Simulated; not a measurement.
# LuRh2Si2, r2SCAN: a self-consistent calculation at fixed positions

Program: an electronic-structure code (development build), plane waves with its own PAW datasets. The cell is a known structure type with other elements put in, at an estimated volume. It was generated, and needn't be a real material.

## Input

Lengths are in Å, energies in eV and positions fractional. Keys for the starting density, mixing and convergence are left out.

```yaml
crystal:
  lattice:
    - [0.0, 3.987345, 0.0]
    - [3.987345, 0.0, 0.0]
    - [1.993672, 1.993672, -4.97482]
  atoms:
    - { symbol: Lu, position: [0.0, 0.0, 0.0] }
    - { symbol: Rh, position: [0.75, 0.25, 0.5] }
    - { symbol: Rh, position: [0.25, 0.75, 0.5] }
    - { symbol: Si, position: [0.3755, 0.3755, 0.249] }
    - { symbol: Si, position: [0.6245, 0.6245, 0.751] }
kpoints:
  mp_grid: { grid: [5, 5, 4], shift: [0.5, 0.5, 0.5] }
magnetization:
  spin_polarized: false
scf:
  occupations: { method: methfessel_paxton, width: 0.2471 }
  lower_state_search: "off"
hamiltonian:
  pseudopotentials: { kind: paw }
  xc: r2scan
basis:
  ecutwfc: 500
```

## Result

- Free energy: -28858.0923 eV per cell, -5771.6185 eV per atom (its zero depends on the PAW datasets)
- Energy extrapolated to zero smearing: -28858.0899 eV per cell
- Valence electrons: 67
- k-points at the start of the run: 30
- Spin: not polarised

Electrons near each atom are the smooth valence density's integral over a sphere (radii in Å: Lu 1.40, Rh 1.40, Si 1.40). The spheres may overlap, only waves up to 11 Å⁻¹ are summed, and the values aren't ionic charges.

| Atom | Electrons |
|---|---|
| Lu 1 | 22.79 |
| Rh 2 | 16.72 |
| Rh 3 | 16.72 |
| Si 4 | 4.03 |
| Si 5 | 4.03 |

Long-wave Fourier components of the smooth valence density, as its integral over the cell times exp(-iG·r), in electrons:

| h k l | d, Å | Re | Im |
|---|---|---|---|
| 0 0 1 | 4.975 | -7.17 | 0.00 |
| 0 1 0 | 3.701 | 16.6 | 0.00 |
| 0 1 1 | 3.701 | 16.6 | 0.00 |
| 1 0 0 | 3.701 | 16.6 | 0.00 |
| 1 0 1 | 3.701 | 16.6 | 0.00 |
| 1 1 1 | 2.820 | -2.08 | 0.00 |
| 1 -1 0 | 2.820 | -2.07 | 0.00 |
| 0 1 2 | 2.550 | 16.3 | 0.00 |
| 0 1 -1 | 2.550 | 16.3 | 0.00 |
| 1 0 2 | 2.550 | 16.3 | 0.00 |
| 1 0 -1 | 2.550 | 16.3 | 0.00 |
| 0 0 2 | 2.487 | 31.8 | 0.00 |
| 1 1 2 | 2.453 | 32.5 | 0.00 |
| 1 1 0 | 2.453 | 32.5 | 0.00 |

This state isn't known to be the ground state.
